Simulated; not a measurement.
# TeRb2Cl6, PBE: a self-consistent calculation at fixed positions

Program: an electronic-structure code (development build), plane waves with its own PAW datasets. The cell is strained, with displaced atoms. It was generated, and needn't be a real material.

## Input

Lengths are in Å, energies in eV and positions fractional. Keys for the starting density, mixing and convergence are left out.

```yaml
crystal:
  lattice:
    - [0.01198, 5.048683, 5.157496]
    - [4.915505, -0.017492, 5.186968]
    - [4.838499, 5.001149, 0.059514]
  atoms:
    - { symbol: Te, position: [0.001735, 0.998409, 0.987822] }
    - { symbol: Rb, position: [0.258736, 0.261272, 0.240353] }
    - { symbol: Rb, position: [0.738519, 0.74304, 0.76033] }
    - { symbol: Cl, position: [0.761213, 0.239061, 0.245254] }
    - { symbol: Cl, position: [0.249018, 0.757155, 0.235018] }
    - { symbol: Cl, position: [0.25946, 0.751447, 0.752925] }
    - { symbol: Cl, position: [0.749601, 0.254158, 0.764995] }
    - { symbol: Cl, position: [0.247688, 0.247613, 0.748186] }
    - { symbol: Cl, position: [0.752213, 0.754242, 0.255218] }
kpoints:
  mp_grid: { grid: [3, 3, 3], shift: [0.0, 0.0, 0.5] }
magnetization:
  spin_polarized: false
scf:
  occupations: { method: fermi_dirac }
  lower_state_search: "off"
hamiltonian:
  pseudopotentials: { kind: paw }
  xc: pbe
basis:
  ecutwfc: 420
```

## Result

- Free energy: -20002.4412 eV per cell, -2222.4935 eV per atom (its zero depends on the PAW datasets)
- Energy extrapolated to zero smearing: -20002.4412 eV per cell
- Valence electrons: 76
- k-points at the start of the run: 14
- Spin: not polarised

Electrons near each atom are the smooth valence density's integral over a sphere (radii in Å: Te 1.40, Rb 1.40, Cl 1.28). The spheres may overlap, only waves up to 11 Å⁻¹ are summed, and the values aren't ionic charges.

| Atom | Electrons |
|---|---|
| Te 1 | 14.09 |
| Rb 2 | 7.44 |
| Rb 3 | 7.44 |
| Cl 4 | 6.26 |
| Cl 5 | 6.24 |
| Cl 6 | 6.29 |
| Cl 7 | 6.26 |
| Cl 8 | 6.21 |
| Cl 9 | 6.21 |

Long-wave Fourier components of the smooth valence density, as the integral over the cell of the density times exp(-iG·r), in electrons:

| h k l | d, Å | Re | Im |
|---|---|---|---|
| 0 1 0 | 5.836 | 13.3 | 0.15 |
| 1 1 1 | 5.806 | 16.4 | 0.84 |
| 1 0 0 | 5.790 | 12.6 | -0.16 |
| 0 0 1 | 5.716 | 15.1 | 0.93 |
| 1 1 0 | 5.142 | 10.8 | -0.63 |
| 1 0 1 | 5.033 | 10.7 | -0.08 |
| 0 1 1 | 4.870 | 10.5 | 0.32 |
| 2 1 1 | 3.608 | 11.8 | 0.26 |
| 0 1 -1 | 3.586 | 11.8 | -0.34 |
| 1 2 1 | 3.568 | 11.8 | 0.31 |
| 1 -1 0 | 3.523 | 11.8 | 0.53 |
| 1 0 -1 | 3.505 | 11.6 | -0.26 |
| 1 1 2 | 3.477 | 11.7 | 1.71 |
| 2 2 1 | 3.095 | 8.44 | 0.66 |

This state isn't known to be the ground state.
